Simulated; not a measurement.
# F6KVCs, a composed functional: a self-consistent calculation at fixed positions

Program: an electronic-structure code (development build), plane waves with its own PAW datasets. The cell is a crystal's, with a point defect. It was generated, and needn't be a real material.

## Input

Lengths are in Å, energies in eV and positions fractional. Keys for the starting density, mixing and convergence are left out.

```yaml
crystal:
  lattice:
    - [0.069521, 4.70815, 4.730985]
    - [4.554795, 0.126975, 4.673531]
    - [4.630468, 4.726369, 0.051302]
  atoms:
    - { symbol: F, position: [0.77846, 0.222652, 0.214856] }
    - { symbol: F, position: [0.215047, 0.784606, 0.214032] }
    - { symbol: F, position: [0.211559, 0.78515, 0.78467] }
    - { symbol: F, position: [0.785324, 0.21475, 0.782029] }
    - { symbol: F, position: [0.212442, 0.221981, 0.787799] }
    - { symbol: F, position: [0.780411, 0.782959, 0.218248] }
    - { symbol: K, position: [0.50543, 0.496612, 0.492247] }
    - { symbol: V, position: [0.001471, 0.993421, 0.000106] }
    - { symbol: Cs, position: [0.251696, 0.242567, 0.251152] }
kpoints:
  mp_grid: { grid: [4, 4, 4], shift: [0.5, 0.5, 0.0] }
magnetization:
  spin_polarized: false
scf:
  occupations: { method: gaussian, width: 0.1716 }
  lower_state_search: "off"
hamiltonian:
  pseudopotentials: { kind: paw }
  xc: { exchange: slater, correlation: lda }
basis:
  ecutwfc: 420
```

## Result

- Free energy: -14631.7599 eV per cell, -1625.7511 eV per atom (its zero depends on the PAW datasets)
- Energy extrapolated to zero smearing: -14631.6701 eV per cell
- Valence electrons: 73
- k-points at the start of the run: 32
- Spin: not polarised

Electrons near each atom are the smooth valence density's integral over a sphere (radii in Å: F 0.96, K 1.40, V 1.40, Cs 1.40). The spheres may overlap, only waves up to 11 Å⁻¹ are summed, and the values aren't ionic charges.

| Atom | Electrons |
|---|---|
| F 1 | 6.62 |
| F 2 | 6.62 |
| F 3 | 6.63 |
| F 4 | 6.61 |
| F 5 | 6.61 |
| F 6 | 6.62 |
| K 7 | 7.84 |
| V 8 | 12.34 |
| Cs 9 | 6.66 |

Long-wave Fourier components of the smooth valence density, as its integral over the cell times exp(-iG·r), in electrons:

| h k l | d, Å | Re | Im |
|---|---|---|---|
| 1 1 1 | 5.439 | 11.3 | 6.16 |
| 0 0 1 | 5.362 | 12.0 | -6.40 |
| 1 0 0 | 5.330 | 11.9 | -5.68 |
| 0 1 0 | 5.244 | 11.7 | -5.79 |
| 1 1 0 | 4.676 | 25.2 | 0.05 |
| 1 0 1 | 4.651 | 25.3 | 0.44 |
| 0 1 1 | 4.556 | 25.1 | 0.66 |
| 2 1 1 | 3.337 | 8.18 | 0.49 |
| 1 1 2 | 3.307 | 8.17 | 0.07 |
| 1 0 -1 | 3.266 | 8.10 | -1.43 |
| 1 2 1 | 3.260 | 7.67 | 1.83 |
| 0 1 -1 | 3.260 | 7.96 | 0.17 |
| 1 -1 0 | 3.205 | 7.82 | -1.04 |
| 2 1 2 | 2.843 | 0.72 | -2.85 |

This state isn't known to be the ground state.
